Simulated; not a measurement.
# Sn7O16, r2SCAN +U: a self-consistent calculation at fixed positions

Program: an electronic-structure code (development build), plane waves with its own PAW datasets. The cell is a crystal's, with a point defect. It was generated, and needn't be a real material.

## Input

Lengths are in Å, energies in eV and positions fractional. Keys for the starting density, mixing and convergence are left out.

```yaml
crystal:
  lattice:
    - [4.73225276, 4.73225276, 0.0]
    - [-4.73225276, 4.73225276, 0.0]
    - [0.0, 0.0, 6.24657365]
  atoms:
    - { symbol: Sn, position: [0.0, 0.986831508, 0.499769726] }
    - { symbol: Sn, position: [0.5, 0.5, 0.0] }
    - { symbol: Sn, position: [0.5, 0.5, 0.5] }
    - { symbol: Sn, position: [0.5, 0.0, 0.25] }
    - { symbol: Sn, position: [0.5, 0.0, 0.75] }
    - { symbol: Sn, position: [0.0, 0.510044675, 0.25] }
    - { symbol: Sn, position: [0.0, 0.510044675, 0.75] }
    - { symbol: O, position: [0.304, 0.0, 0.0] }
    - { symbol: O, position: [0.304, 0.0, 0.5] }
    - { symbol: O, position: [0.804, 0.5, 0.0] }
    - { symbol: O, position: [0.804, 0.5, 0.5] }
    - { symbol: O, position: [0.696, 0.0, 0.0] }
    - { symbol: O, position: [0.696, 0.0, 0.5] }
    - { symbol: O, position: [0.196, 0.5, 0.0] }
    - { symbol: O, position: [0.196, 0.5, 0.5] }
    - { symbol: O, position: [0.5, 0.696, 0.25] }
    - { symbol: O, position: [0.5, 0.696, 0.75] }
    - { symbol: O, position: [0.0, 0.196, 0.25], spin: 1.0 }
    - { symbol: O, position: [0.0, 0.196, 0.75], spin: 1.0 }
    - { symbol: O, position: [0.5, 0.304, 0.25] }
    - { symbol: O, position: [0.5, 0.304, 0.75] }
    - { symbol: O, position: [0.0, 0.804, 0.25] }
    - { symbol: O, position: [0.0, 0.804, 0.75] }
kpoints:
  mp_grid: { grid: [3, 3, 3], shift: [0.5, 0.5, 0.0] }
magnetization:
  spin_polarized: true
scf:
  occupations: { method: fermi_dirac }
hamiltonian:
  pseudopotentials: { kind: paw }
  xc: r2scan
  hubbard:
    projectors: all-electron-ortho-atomic
    sites: [{ species: O, l: p, u_eff: 6.38 }]
basis:
  ecutwfc: 500
total_charge: -2
```

## Result

- Free energy: -51307.5059 eV per cell, -2230.7611 eV per atom (its zero depends on the PAW datasets)
- Energy extrapolated to zero smearing: -51307.5059 eV per cell
- Valence electrons: 196
- k-points at the start of the run: 10
- Spin: collinear
- Total spin moment of the cell: about 2.0 μB

Electrons near each atom are the smooth valence density's integral over a sphere (radii in Å: Sn 1.40, O 0.95). The spheres may overlap, only waves up to 11 Å⁻¹ are summed, and the values aren't ionic charges. The spin moments are the program's own, from other spheres that don't overlap.

| Atom | Electrons | Spin moment, μB |
|---|---|---|
| Sn 1 | 12.74 | 0.00 |
| Sn 2 | 12.73 | 0.00 |
| Sn 3 | 12.77 | 0.00 |
| Sn 4 | 12.78 | 0.00 |
| Sn 5 | 12.78 | 0.00 |
| Sn 6 | 12.78 | 0.00 |
| Sn 7 | 12.78 | 0.00 |
| O 8 | 5.81 | 0.02 |
| O 9 | 5.94 | 0.01 |
| O 10 | 5.93 | 0.00 |
| O 11 | 5.95 | 0.00 |
| O 12 | 5.81 | 0.02 |
| O 13 | 5.94 | 0.01 |
| O 14 | 5.93 | 0.00 |
| O 15 | 5.95 | 0.00 |
| O 16 | 5.94 | 0.00 |
| O 17 | 5.94 | 0.00 |
| O 18 | 5.52 | 0.85 |
| O 19 | 5.52 | 0.85 |
| O 20 | 5.94 | 0.00 |
| O 21 | 5.94 | 0.00 |
| O 22 | 5.86 | 0.00 |
| O 23 | 5.85 | 0.00 |

Long-wave Fourier components of the smooth valence density, as its integral over the cell times exp(-iG·r), in electrons:

| h k l | d, Å | Re | Im |
|---|---|---|---|
| 0 1 0 | 6.692 | -11.5 | 3.04 |
| 1 0 0 | 6.692 | -12.0 | 0.00 |
| 0 0 1 | 6.247 | -11.2 | -0.02 |
| 1 1 0 | 4.732 | -10.6 | 2.81 |
| 1 -1 0 | 4.732 | -10.6 | -2.81 |
| 0 1 1 | 4.566 | -9.87 | -0.90 |
| 0 1 -1 | 4.566 | -9.87 | -0.87 |
| 1 0 1 | 4.566 | -10.3 | -0.01 |
| 1 0 -1 | 4.566 | -10.3 | 0.01 |
| 1 1 1 | 3.772 | -9.26 | -0.82 |
| 1 1 -1 | 3.772 | -9.27 | -0.79 |
| 1 -1 1 | 3.772 | -9.27 | 0.79 |
| 1 -1 -1 | 3.772 | -9.26 | 0.82 |
| 0 2 0 | 3.346 | 69.3 | -0.28 |

This state isn't known to be the ground state.
